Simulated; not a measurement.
# BeCaF6, PBEsol: a self-consistent calculation at fixed positions

Program: an electronic-structure code (development build), plane waves with its own PAW datasets. The cell is a known structure type with other elements put in, then strained and with its atoms displaced. It was generated, and needn't be a real material.

## Input

Lengths are in Å, energies in eV and positions fractional. Keys for the starting density, mixing and convergence are left out.

```yaml
crystal:
  lattice:
    - [2.662357, 4.573329, 0.05525]
    - [-2.558686, 4.513475, -0.031562]
    - [0.042196, -3.016844, 4.542757]
  atoms:
    - { symbol: Be, position: [0.994759, 0.016142, 0.006211] }
    - { symbol: Ca, position: [0.507668, 0.479326, 0.493594] }
    - { symbol: F, position: [0.228075, 0.625725, 0.780738] }
    - { symbol: F, position: [0.922703, 0.217201, 0.778801] }
    - { symbol: F, position: [0.623202, 0.926991, 0.780449] }
    - { symbol: F, position: [0.782442, 0.37022, 0.228298] }
    - { symbol: F, position: [0.074, 0.790077, 0.237707] }
    - { symbol: F, position: [0.376509, 0.077677, 0.228621] }
kpoints:
  mp_grid: { grid: [4, 4, 4], shift: [0.5, 0.0, 0.0] }
magnetization:
  spin_polarized: false
scf:
  occupations: { method: fermi_dirac }
  lower_state_search: "off"
hamiltonian:
  pseudopotentials: { kind: paw }
  xc: pbesol
basis:
  ecutwfc: 420
```

## Result

- Free energy: -6688.3356 eV per cell, -836.0420 eV per atom (its zero depends on the PAW datasets)
- Energy extrapolated to zero smearing: -6688.1129 eV per cell
- Valence electrons: 54
- k-points at the start of the run: 32
- Spin: not polarised

Electrons near each atom are the smooth valence density's integral over a sphere (radii in Å: Be 1.31, Ca 1.40, F 0.96). The spheres may overlap, only waves up to 11 Å⁻¹ are summed, and the values aren't ionic charges.

| Atom | Electrons |
|---|---|
| Be 1 | 2.56 |
| Ca 2 | 8.66 |
| F 3 | 6.55 |
| F 4 | 6.59 |
| F 5 | 6.54 |
| F 6 | 6.60 |
| F 7 | 6.54 |
| F 8 | 6.58 |

Long-wave Fourier components of the smooth valence density, as its integral over the cell times exp(-iG·r), in electrons:

| h k l | d, Å | Re | Im |
|---|---|---|---|
| 0 0 1 | 4.549 | -0.66 | -0.54 |
| 1 0 0 | 4.375 | -2.00 | 0.42 |
| 1 1 -1 | 4.304 | -1.79 | -0.56 |
| 0 1 0 | 4.224 | -0.95 | -1.36 |
| 0 1 -1 | 3.792 | 10.3 | 0.61 |
| 1 1 0 | 3.789 | 10.6 | 0.38 |
| 1 0 -1 | 3.743 | 9.50 | 0.13 |
| 1 0 1 | 2.776 | 4.09 | -0.27 |
| 1 1 -2 | 2.722 | 4.28 | -0.40 |
| 0 1 1 | 2.680 | 3.92 | 0.32 |
| 2 1 -1 | 2.645 | -8.16 | -0.19 |
| 1 -1 0 | 2.609 | -8.64 | -0.60 |
| 1 2 -1 | 2.594 | -9.72 | 0.57 |
| 0 1 -2 | 2.359 | -6.89 | -0.24 |

This state isn't known to be the ground state.
